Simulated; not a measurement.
# H2Al2SrHg, r2SCAN: a self-consistent calculation at fixed positions

Program: an electronic-structure code (development build), plane waves with its own PAW datasets. The cell is a crystal's, with a point defect. It was generated, and needn't be a real material.

## Input

Lengths are in Å, energies in eV and positions fractional. Keys for the starting density, mixing and convergence are left out.

```yaml
crystal:
  lattice:
    - [2.54786, 4.417192, -0.047983]
    - [-2.480693, 4.378413, -0.063018]
    - [0.015687, -0.066864, 5.290667]
  atoms:
    - { symbol: H, position: [0.349187, 0.311724, 0.093681] }
    - { symbol: H, position: [0.63474, 0.696047, 0.94201] }
    - { symbol: Al, position: [0.347257, 0.328915, 0.461319] }
    - { symbol: Al, position: [0.696251, 0.657773, 0.531408] }
    - { symbol: Sr, position: [0.016859, 0.019621, 0.001728] }
    - { symbol: Hg, position: [0.768587, 0.650977, 0.181159] }
kpoints:
  mp_grid: { grid: [4, 4, 4], shift: [0.0, 0.5, 0.0] }
magnetization:
  spin_polarized: false
scf:
  occupations: { method: fermi_dirac }
  lower_state_search: "off"
hamiltonian:
  pseudopotentials: { kind: paw }
  xc: r2scan
basis:
  ecutwfc: 500
```

## Result

- Free energy: -18489.6484 eV per cell, -3081.6081 eV per atom (its zero depends on the PAW datasets)
- Energy extrapolated to zero smearing: -18489.6125 eV per cell
- Valence electrons: 38
- k-points at the start of the run: 32
- Spin: not polarised

Electrons near each atom are the smooth valence density's integral over a sphere (radii in Å: H 0.66, Al 1.40, Sr 1.40, Hg 1.40). The spheres may overlap, only waves up to 11 Å⁻¹ are summed, and the values aren't ionic charges.

| Atom | Electrons |
|---|---|
| H 1 | 0.61 |
| H 2 | 0.92 |
| Al 3 | 1.81 |
| Al 4 | 3.40 |
| Sr 5 | 8.02 |
| Hg 6 | 19.45 |

Long-wave Fourier components of the smooth valence density, as its integral over the cell times exp(-iG·r), in electrons:

| h k l | d, Å | Re | Im |
|---|---|---|---|
| 0 0 1 | 5.289 | 12.4 | -15.8 |
| 1 1 0 | 4.396 | -9.86 | -8.99 |
| 1 0 0 | 4.394 | 5.98 | 15.1 |
| 0 1 0 | 4.336 | -4.81 | 11.9 |
| 1 1 -1 | 3.424 | 5.44 | -15.0 |
| 1 0 -1 | 3.392 | -5.96 | 6.35 |
| 0 1 -1 | 3.383 | -7.08 | -3.26 |
| 1 0 1 | 3.368 | 17.2 | 3.56 |
| 1 1 1 | 3.340 | -5.02 | 6.81 |
| 0 1 1 | 3.324 | 11.1 | 11.1 |
| 0 0 2 | 2.645 | -2.13 | -8.63 |
| 2 1 0 | 2.549 | 9.04 | -11.1 |
| 1 2 0 | 2.515 | 14.2 | -5.71 |
| 1 -1 0 | 2.514 | 12.7 | -6.96 |

This state isn't known to be the ground state.
